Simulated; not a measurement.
# Lu2F6IrNa, PBE: a self-consistent calculation at fixed positions

Program: an electronic-structure code (development build), plane waves with its own PAW datasets. The cell is a known structure type with other elements put in, at an estimated volume. It was generated, and needn't be a real material.

## Input

Lengths are in Å, energies in eV and positions fractional. Keys for the starting density, mixing and convergence are left out.

```yaml
crystal:
  lattice:
    - [0.0, 3.965696, 3.965696]
    - [3.965696, 0.0, 3.965696]
    - [3.965696, 3.965696, 0.0]
  atoms:
    - { symbol: Lu, position: [0.25, 0.25, 0.25] }
    - { symbol: Lu, position: [0.75, 0.75, 0.75] }
    - { symbol: F, position: [0.762, 0.238, 0.238] }
    - { symbol: F, position: [0.238, 0.762, 0.238] }
    - { symbol: F, position: [0.238, 0.762, 0.762] }
    - { symbol: F, position: [0.762, 0.238, 0.762] }
    - { symbol: F, position: [0.238, 0.238, 0.762] }
    - { symbol: F, position: [0.762, 0.762, 0.238] }
    - { symbol: Ir, position: [0.0, 0.0, 0.0] }
    - { symbol: Na, position: [0.5, 0.5, 0.5] }
kpoints:
  mp_grid: { grid: [4, 4, 4], shift: [0.0, 0.0, 0.0] }
magnetization:
  spin_polarized: false
scf:
  occupations: { method: cold, width: 0.1262 }
  lower_state_search: "off"
hamiltonian:
  pseudopotentials: { kind: paw }
  xc: pbe
basis:
  ecutwfc: 420
```

## Result

- Free energy: -47731.7425 eV per cell, -4773.1742 eV per atom (its zero depends on the PAW datasets)
- Energy extrapolated to zero smearing: -47731.7324 eV per cell
- Valence electrons: 118
- k-points at the start of the run: 8
- Spin: not polarised

Electrons near each atom are the smooth valence density's integral over a sphere (radii in Å: Lu 1.40, F 0.96, Ir 1.40, Na 1.40). The spheres may overlap, only waves up to 11 Å⁻¹ are summed, and the values aren't ionic charges.

| Atom | Electrons |
|---|---|
| Lu 1 | 22.73 |
| Lu 2 | 22.73 |
| F 3 | 6.81 |
| F 4 | 6.81 |
| F 5 | 6.81 |
| F 6 | 6.81 |
| F 7 | 6.81 |
| F 8 | 6.81 |
| Ir 9 | 17.45 |
| Na 10 | 9.09 |

Long-wave Fourier components of the smooth valence density, as its integral over the cell times exp(-iG·r), in electrons:

| h k l | d, Å | Re | Im |
|---|---|---|---|
| 0 1 0 | 4.579 | 8.31 | 0.00 |
| 1 0 0 | 4.579 | 8.31 | 0.00 |
| 0 0 1 | 4.579 | 8.31 | 0.00 |
| 1 1 1 | 4.579 | 8.31 | 0.00 |
| 1 1 0 | 3.966 | -7.42 | 0.00 |
| 0 1 1 | 3.966 | -7.42 | 0.00 |
| 1 0 1 | 3.966 | -7.42 | 0.00 |
| 0 1 -1 | 2.804 | 38.4 | 0.00 |
| 1 0 -1 | 2.804 | 38.4 | 0.00 |
| 1 2 1 | 2.804 | 38.4 | 0.00 |
| 1 -1 0 | 2.804 | 38.4 | 0.00 |
| 2 1 1 | 2.804 | 38.4 | 0.00 |
| 1 1 2 | 2.804 | 38.4 | 0.00 |
| 0 1 2 | 2.391 | 1.03 | 0.00 |

This state isn't known to be the ground state.
